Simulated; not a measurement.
# GaMn3C, PBE: a self-consistent calculation at fixed positions

Program: an electronic-structure code (development build), plane waves with its own PAW datasets. The cell is a slab in vacuum. It was generated, and needn't be a real material.

## Input

Lengths are in Å, energies in eV and positions fractional. Keys for the starting density, mixing and convergence are left out.

```yaml
crystal:
  lattice:
    - [3.856144, 0.0, 0.0]
    - [-0.080313, 3.821834, 0.0]
    - [0.0, 0.0, 13.9936]
  atoms:
    - { symbol: Ga, position: [0.022997, 0.01757, 0.2066] }
    - { symbol: Mn, position: [0.538943, 0.52143, 0.214078] }
    - { symbol: Mn, position: [0.000507, 0.488983, 0.071254] }
    - { symbol: Mn, position: [0.529814, 0.007692, 0.067] }
    - { symbol: C, position: [0.531976, 0.500576, 0.068654] }
kpoints:
  mp_grid: { grid: [5, 5, 1], shift: [0.5, 0.0, 0.0] }
magnetization:
  spin_polarized: false
scf:
  occupations: { method: fermi_dirac, width: 0.0204 }
  lower_state_search: "off"
hamiltonian:
  pseudopotentials: { kind: paw }
  xc: pbe
basis:
  ecutwfc: 420
```

## Result

- Free energy: -15725.5491 eV per cell, -3145.1098 eV per atom (its zero depends on the PAW datasets)
- Energy extrapolated to zero smearing: -15725.5378 eV per cell
- Valence electrons: 62
- k-points at the start of the run: 13
- Spin: not polarised

Electrons near each atom are the smooth valence density's integral over a sphere (radii in Å: Ga 1.40, Mn 1.40, C 1.06). The spheres may overlap, only waves up to 11 Å⁻¹ are summed, and the values aren't ionic charges.

| Atom | Electrons |
|---|---|
| Ga 1 | 12.02 |
| Mn 2 | 14.36 |
| Mn 3 | 14.97 |
| Mn 4 | 14.92 |
| C 5 | 4.13 |

Long-wave Fourier components of the smooth valence density, as its integral over the cell times exp(-iG·r), in electrons:

| h k l | d, Å | Re | Im |
|---|---|---|---|
| 0 0 1 | 13.994 | 36.9 | -40.6 |
| 0 0 2 | 6.997 | -2.43 | -36.3 |
| 0 0 3 | 4.665 | -8.51 | -10.3 |
| 1 0 0 | 3.855 | -3.89 | 4.17 |
| 0 1 0 | 3.822 | -4.35 | -0.93 |
| 1 0 1 | 3.717 | 0.14 | 4.87 |
| 1 0 -1 | 3.717 | -4.81 | 0.62 |
| 0 1 1 | 3.687 | -2.48 | 1.78 |
| 0 1 -1 | 3.687 | -2.22 | -4.15 |
| 0 0 4 | 3.498 | 7.14 | -7.31 |
| 1 0 2 | 3.377 | 1.91 | 1.75 |
| 1 0 -2 | 3.377 | -2.93 | -0.78 |
| 0 1 2 | 3.354 | -0.50 | 0.99 |
| 0 1 -2 | 3.354 | 1.30 | -3.54 |

This state isn't known to be the ground state.
